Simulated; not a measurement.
# Sr7F16, r2SCAN: a self-consistent calculation at fixed positions

Program: an electronic-structure code (development build), plane waves with its own PAW datasets. The cell is a crystal's, with a point defect. It was generated, and needn't be a real material.

## Input

Lengths are in Å, energies in eV and positions fractional. Keys for the starting density, mixing and convergence are left out.

```yaml
crystal:
  lattice:
    - [0.0, 5.74527913, 5.74527913]
    - [5.74527913, 0.0, 5.74527913]
    - [5.74527913, 5.74527913, 0.0]
  atoms:
    - { symbol: Sr, position: [0.0, 0.0, 0.5] }
    - { symbol: Sr, position: [0.0, 0.5, 0.0] }
    - { symbol: Sr, position: [0.0, 0.5, 0.5] }
    - { symbol: Sr, position: [0.5, 0.0, 0.0] }
    - { symbol: Sr, position: [0.5, 0.0, 0.5] }
    - { symbol: Sr, position: [0.5, 0.5, 0.0] }
    - { symbol: Sr, position: [0.5, 0.5, 0.5] }
    - { symbol: F, position: [0.125, 0.125, 0.125], spin: 0.125 }
    - { symbol: F, position: [0.125, 0.125, 0.625], spin: 0.125 }
    - { symbol: F, position: [0.125, 0.625, 0.125], spin: 0.125 }
    - { symbol: F, position: [0.125, 0.625, 0.625] }
    - { symbol: F, position: [0.625, 0.125, 0.125], spin: 0.125 }
    - { symbol: F, position: [0.625, 0.125, 0.625] }
    - { symbol: F, position: [0.625, 0.625, 0.125] }
    - { symbol: F, position: [0.625, 0.625, 0.625] }
    - { symbol: F, position: [0.375, 0.375, 0.375] }
    - { symbol: F, position: [0.375, 0.375, 0.875] }
    - { symbol: F, position: [0.375, 0.875, 0.375] }
    - { symbol: F, position: [0.375, 0.875, 0.875], spin: 0.125 }
    - { symbol: F, position: [0.875, 0.375, 0.375] }
    - { symbol: F, position: [0.875, 0.375, 0.875], spin: 0.125 }
    - { symbol: F, position: [0.875, 0.875, 0.375], spin: 0.125 }
    - { symbol: F, position: [0.875, 0.875, 0.875], spin: 0.125 }
kpoints:
  mp_grid: { grid: [3, 3, 3], shift: [0.0, 0.0, 0.0] }
magnetization:
  spin_polarized: true
scf:
  occupations: { method: fermi_dirac, width: 0.037 }
hamiltonian:
  pseudopotentials: { kind: paw }
  xc: r2scan
basis:
  ecutwfc: 500
total_charge: -1
```

## Result

- Free energy: -37879.7592 eV per cell, -1646.9461 eV per atom (its zero depends on the PAW datasets)
- Energy extrapolated to zero smearing: -37879.7281 eV per cell
- Valence electrons: 183
- k-points at the start of the run: 4
- Spin: collinear
- Total spin moment of the cell: about 0.9 μB

Electrons near each atom are the smooth valence density's integral over a sphere (radii in Å: Sr 1.40, F 0.96). The spheres may overlap, only waves up to 11 Å⁻¹ are summed, and the values aren't ionic charges. The spin moments are the program's own, from other spheres that don't overlap.

| Atom | Electrons | Spin moment, μB |
|---|---|---|
| Sr 1 | 8.07 | 0.00 |
| Sr 2 | 8.07 | 0.00 |
| Sr 3 | 8.07 | 0.00 |
| Sr 4 | 8.07 | 0.00 |
| Sr 5 | 8.07 | 0.00 |
| Sr 6 | 8.07 | 0.00 |
| Sr 7 | 8.07 | 0.00 |
| F 8 | 6.69 | 0.12 |
| F 9 | 6.69 | 0.12 |
| F 10 | 6.69 | 0.12 |
| F 11 | 6.77 | 0.01 |
| F 12 | 6.69 | 0.12 |
| F 13 | 6.77 | 0.01 |
| F 14 | 6.77 | 0.01 |
| F 15 | 6.77 | 0.01 |
| F 16 | 6.77 | 0.01 |
| F 17 | 6.77 | 0.01 |
| F 18 | 6.77 | 0.01 |
| F 19 | 6.69 | 0.12 |
| F 20 | 6.77 | 0.01 |
| F 21 | 6.69 | 0.12 |
| F 22 | 6.69 | 0.12 |
| F 23 | 6.69 | 0.12 |

Long-wave Fourier components of the smooth valence density, as its integral over the cell times exp(-iG·r), in electrons:

| h k l | d, Å | Re | Im |
|---|---|---|---|
| 0 1 0 | 6.634 | -7.90 | 0.00 |
| 1 0 0 | 6.634 | -7.90 | 0.00 |
| 1 1 1 | 6.634 | -7.90 | 0.00 |
| 0 0 1 | 6.634 | -7.90 | 0.00 |
| 0 1 1 | 5.745 | -7.50 | 0.00 |
| 1 0 1 | 5.745 | -7.50 | 0.00 |
| 1 1 0 | 5.745 | -7.50 | 0.00 |
| 0 1 -1 | 4.062 | -6.17 | 0.00 |
| 1 0 -1 | 4.062 | -6.17 | 0.00 |
| 1 1 2 | 4.062 | -6.17 | 0.00 |
| 1 2 1 | 4.062 | -6.17 | 0.00 |
| 1 -1 0 | 4.062 | -6.17 | 0.00 |
| 2 1 1 | 4.062 | -6.17 | 0.00 |
| 0 2 1 | 3.465 | -5.37 | 0.00 |

This state isn't known to be the ground state.
